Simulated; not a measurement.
# Sb2, r2SCAN: a self-consistent calculation at fixed positions

Program: an electronic-structure code (development build), plane waves with its own PAW datasets. The system is an isolated atom, molecule or cluster in a periodic box.

## Input

Lengths are in Å, energies in eV and positions fractional. Keys for the starting density, mixing and convergence are left out.

```yaml
crystal:
  lattice:
    - [12.994856, 0.0, 0.0]
    - [0.0, 12.994856, 0.0]
    - [0.0, 0.0, 12.994856]
  atoms:
    - { symbol: Sb, position: [0.5, 0.5, 0.399513078], spin: -2.38 }
    - { symbol: Sb, position: [0.5, 0.5, 0.600486922], spin: 0.0 }
kpoints:
  mp_grid: { grid: [1, 1, 1], shift: [0.0, 0.0, 0.0] }
magnetization:
  spin_polarized: true
scf:
  occupations: { method: fermi_dirac, width: 0.0314 }
  lower_state_search: "off"
hamiltonian:
  pseudopotentials: { kind: paw }
  xc: r2scan
basis:
  ecutwfc: 500
```

## Result

- Free energy: -12995.8234 eV per cell, -6497.9117 eV per atom (its zero depends on the PAW datasets)
- Valence electrons: 30
- Spin: collinear
- Total spin moment of the cell: about 0.0 μB

Electrons near each atom are the smooth valence density's integral over a sphere (radii in Å: Sb 1.40). The spheres may overlap, only waves up to 11 Å⁻¹ are summed, and the values aren't ionic charges. The spin moments are the program's own, from other spheres that don't overlap.

| Atom | Electrons | Spin moment, μB |
|---|---|---|
| Sb 1 | 12.96 | -0.28 |
| Sb 2 | 12.96 | 0.28 |

Long-wave Fourier components of the smooth valence density, as its integral over the cell times exp(-iG·r), in electrons:

| h k l | d, Å | Re | Im |
|---|---|---|---|
| 0 0 1 | 12.995 | -23.4 | 0.00 |
| 0 1 0 | 12.995 | -28.9 | 0.00 |
| 1 0 0 | 12.995 | -28.9 | 0.00 |
| 0 1 1 | 9.189 | 22.6 | 0.00 |
| 0 1 -1 | 9.189 | 22.6 | 0.00 |
| 1 0 1 | 9.189 | 22.6 | 0.00 |
| 1 0 -1 | 9.189 | 22.6 | 0.00 |
| 1 1 0 | 9.189 | 27.9 | 0.00 |
| 1 -1 0 | 9.189 | 27.9 | 0.00 |
| 1 1 1 | 7.503 | -21.8 | 0.00 |
| 1 1 -1 | 7.503 | -21.8 | 0.00 |
| 1 -1 1 | 7.503 | -21.8 | 0.00 |
| 1 -1 -1 | 7.503 | -21.8 | 0.00 |
| 0 0 2 | 6.497 | 8.08 | 0.00 |

This state isn't known to be the ground state.
